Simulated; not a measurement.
# Br2CH2, r2SCAN0: a self-consistent calculation at fixed positions

Program: an electronic-structure code (development build), plane waves with its own PAW datasets. The cell is a known structure type with other elements put in, at an estimated volume. It was generated, and needn't be a real material.

## Input

Lengths are in Å, energies in eV and positions fractional. Keys for the starting density, mixing and convergence are left out.

```yaml
crystal:
  lattice:
    - [-3.351926, 0.0, 2.168372]
    - [3.351926, 0.0, 2.168372]
    - [0.0, 5.941742, 2.168372]
  atoms:
    - { symbol: Br, position: [0.10695, 0.10695, 0.27046] }
    - { symbol: Br, position: [0.37741, 0.37741, 0.72954] }
    - { symbol: C, position: [0.99674, 0.99674, 0.0] }
    - { symbol: H, position: [0.76458, 0.98842, 0.0] }
    - { symbol: H, position: [0.98842, 0.76458, 0.0] }
kpoints:
  mp_grid: { grid: [3, 3, 2], shift: [0, 0, 0] }
magnetization:
  spin_polarized: false
scf:
  occupations: { method: fermi_dirac, width: 0.0749 }
hamiltonian:
  pseudopotentials: { kind: paw }
  xc: r2scan0
basis:
  ecutwfc: 500
```

## Result

The hybrid ran on the mesh above. Its free energy and density were then corrected to a 5×5×3 mesh, by adding the change that an r2SCAN run showed between the two meshes.

- Free energy: -5867.1486 eV per cell, -1173.4297 eV per atom (its zero depends on the PAW datasets)
- Valence electrons: 20
- k-points at the start of the run: 8
- Spin: not polarised

Electrons near each atom are the smooth valence density's integral over a sphere (radii in Å: Br 1.40, C 1.06, H 0.66). The spheres may overlap, only waves up to 11 Å⁻¹ are summed, and the values aren't ionic charges.

| Atom | Electrons |
|---|---|
| Br 1 | 6.21 |
| Br 2 | 6.21 |
| C 3 | 4.64 |
| H 4 | 1.15 |
| H 5 | 1.15 |

Long-wave Fourier components of the smooth valence density, as its integral over the cell times exp(-iG·r), in electrons:

| h k l | d, Å | Re | Im |
|---|---|---|---|
| 0 0 1 | 5.942 | 3.69 | 0.00 |
| 0 1 0 | 3.482 | 3.60 | -3.86 |
| 0 1 1 | 3.482 | 3.61 | -3.86 |
| 1 0 0 | 3.482 | 3.60 | -3.86 |
| 1 0 1 | 3.482 | 3.61 | -3.86 |
| 1 -1 0 | 3.352 | 9.41 | 0.00 |
| 0 0 2 | 2.971 | -1.99 | 0.00 |
| 1 -1 1 | 2.919 | 1.91 | 0.00 |
| 1 -1 -1 | 2.919 | 1.91 | 0.00 |
| 0 1 2 | 2.681 | 2.46 | 4.48 |
| 0 1 -1 | 2.681 | 2.46 | 4.48 |
| 1 0 2 | 2.681 | 2.46 | 4.48 |
| 1 0 -1 | 2.681 | 2.46 | 4.48 |
| 1 -1 2 | 2.223 | -0.68 | 0.00 |

This state isn't known to be the ground state.
